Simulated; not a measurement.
# La2W4V2O2, a composed functional: a self-consistent calculation at fixed positions

Program: an electronic-structure code (development build), plane waves with its own PAW datasets. The cell is a known structure type with other elements put in, at an estimated volume. It was generated, and needn't be a real material.

## Input

Lengths are in Å, energies in eV and positions fractional. Keys for the starting density, mixing and convergence are left out.

```yaml
crystal:
  lattice:
    - [0.0, 3.61246552, 0.0]
    - [5.44417153, -1.80623326, 0.0]
    - [0.02624487, 0.0, -7.84303013]
  atoms:
    - { symbol: La, position: [0.23032, 0.46064, 0.80207] }
    - { symbol: La, position: [0.76968, 0.53936, 0.19793] }
    - { symbol: W, position: [0.95307, 0.90614, 0.80056] }
    - { symbol: W, position: [0.04693, 0.09386, 0.19944] }
    - { symbol: W, position: [0.64068, 0.28136, 0.53517] }
    - { symbol: W, position: [0.35932, 0.71864, 0.46483] }
    - { symbol: V, position: [0.5, 0.0, 0.0] }
    - { symbol: V, position: [0.0, 0.0, 0.5] }
    - { symbol: O, position: [0.6629, 0.3258, 0.9418] }
    - { symbol: O, position: [0.3371, 0.6742, 0.0582] }
kpoints:
  mp_grid: { grid: [5, 4, 3], shift: [0.5, 0.5, 0.5] }
magnetization:
  spin_polarized: false
scf:
  occupations: { method: fermi_dirac }
  lower_state_search: "off"
hamiltonian:
  pseudopotentials: { kind: paw }
  xc:
    exchange: { pbe: { weight: 1.0, kappa: 1.269, mu: 0.2165 } }
    correlation: lyp
basis:
  ecutwfc: 420
```

## Result

- Free energy: -60962.8891 eV per cell, -6096.2889 eV per atom (its zero depends on the PAW datasets)
- Energy extrapolated to zero smearing: -60962.7270 eV per cell
- Valence electrons: 116
- k-points at the start of the run: 30
- Spin: not polarised

Electrons near each atom are the smooth valence density's integral over a sphere (radii in Å: La 1.40, W 1.40, V 1.40, O 0.95). The spheres may overlap, only waves up to 11 Å⁻¹ are summed, and the values aren't ionic charges.

| Atom | Electrons |
|---|---|
| La 1 | 8.76 |
| La 2 | 8.76 |
| W 3 | 12.66 |
| W 4 | 12.66 |
| W 5 | 12.61 |
| W 6 | 12.61 |
| V 7 | 13.68 |
| V 8 | 13.40 |
| O 9 | 5.87 |
| O 10 | 5.87 |

Long-wave Fourier components of the smooth valence density, as its integral over the cell times exp(-iG·r), in electrons:

| h k l | d, Å | Re | Im |
|---|---|---|---|
| 0 0 1 | 7.843 | -0.08 | 0.00 |
| 0 1 0 | 5.444 | 16.6 | 0.00 |
| 0 1 1 | 4.479 | 0.50 | 0.00 |
| 0 1 -1 | 4.465 | 0.40 | 0.00 |
| 0 0 2 | 3.921 | 19.6 | 0.00 |
| 1 0 0 | 3.429 | 1.84 | 0.00 |
| 1 -1 0 | 3.429 | 1.84 | 0.00 |
| 0 1 2 | 3.187 | 3.13 | 0.00 |
| 0 1 -2 | 3.177 | 12.8 | 0.00 |
| 1 0 1 | 3.143 | -8.56 | 0.00 |
| 1 -1 -1 | 3.143 | -8.57 | 0.00 |
| 1 0 -1 | 3.140 | -5.98 | 0.00 |
| 1 -1 1 | 3.140 | -5.98 | 0.00 |
| 0 2 0 | 2.722 | 9.80 | 0.00 |

This state isn't known to be the ground state.
